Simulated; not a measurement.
# Tb3Mn3SiGa2, PBE: a self-consistent calculation at fixed positions

Program: an electronic-structure code (development build), plane waves with its own PAW datasets. The cell matches entry 1532926 of the Crystallography Open Database, at 1.024 times its volume per atom.

## Input

Lengths are in Å, energies in eV and positions fractional. Keys for the starting density, mixing and convergence are left out.

```yaml
crystal:
  lattice:
    - [7.045636, 0.0, 0.0]
    - [-3.522818, 6.101702, 0.0]
    - [0.0, 0.0, 4.308019]
  atoms:
    - { symbol: Tb, position: [0.564, 0.0, 0.5] }
    - { symbol: Tb, position: [0.436, 0.436, 0.5] }
    - { symbol: Tb, position: [1.0, 0.564, 0.5] }
    - { symbol: Mn, position: [0.244, 0.0, 0.0] }
    - { symbol: Mn, position: [0.756, 0.756, 0.0] }
    - { symbol: Mn, position: [0.0, 0.244, 0.0] }
    - { symbol: Si, position: [0.0, 0.0, 0.5] }
    - { symbol: Ga, position: [0.3333, 0.6667, 0.0] }
    - { symbol: Ga, position: [0.6667, 0.3333, 0.0] }
kpoints:
  mp_grid: { grid: [3, 3, 4], shift: [0.0, 0.0, 0.5] }
magnetization:
  spin_polarized: false
scf:
  occupations: { method: fermi_dirac }
  lower_state_search: "off"
hamiltonian:
  pseudopotentials: { kind: paw }
  xc: pbe
basis:
  ecutwfc: 420
```

## Result

- Free energy: -49713.7762 eV per cell, -5523.7529 eV per atom (its zero depends on the PAW datasets)
- Energy extrapolated to zero smearing: -49712.4644 eV per cell
- Valence electrons: 132
- k-points at the start of the run: 8
- Spin: not polarised

Electrons near each atom are the smooth valence density's integral over a sphere (radii in Å: Tb 1.40, Mn 1.40, Si 1.40, Ga 1.40). The spheres may overlap, only waves up to 11 Å⁻¹ are summed, and the values aren't ionic charges.

| Atom | Electrons |
|---|---|
| Tb 1 | 16.88 |
| Tb 2 | 16.88 |
| Tb 3 | 16.88 |
| Mn 4 | 14.17 |
| Mn 5 | 14.17 |
| Mn 6 | 14.17 |
| Si 7 | 3.10 |
| Ga 8 | 12.19 |
| Ga 9 | 12.19 |

Long-wave Fourier components of the smooth valence density, as its integral over the cell times exp(-iG·r), in electrons:

| h k l | d, Å | Re | Im |
|---|---|---|---|
| 0 1 0 | 6.102 | -7.99 | 0.00 |
| 1 0 0 | 6.102 | -7.99 | 0.00 |
| 1 -1 0 | 6.102 | -8.01 | 0.00 |
| 0 0 1 | 4.308 | 13.0 | 0.00 |
| 1 1 0 | 3.523 | -4.10 | -2.34 |
| 1 -2 0 | 3.523 | -4.10 | -2.34 |
| 2 -1 0 | 3.523 | -4.10 | 2.34 |
| 0 1 1 | 3.519 | 11.7 | 0.00 |
| 0 1 -1 | 3.519 | 11.7 | 0.00 |
| 1 0 1 | 3.519 | 11.7 | 0.00 |
| 1 0 -1 | 3.519 | 11.7 | 0.00 |
| 1 -1 1 | 3.519 | 11.6 | 0.00 |
| 1 -1 -1 | 3.519 | 11.6 | 0.00 |
| 0 2 0 | 3.051 | 9.61 | 0.00 |

This state isn't known to be the ground state.
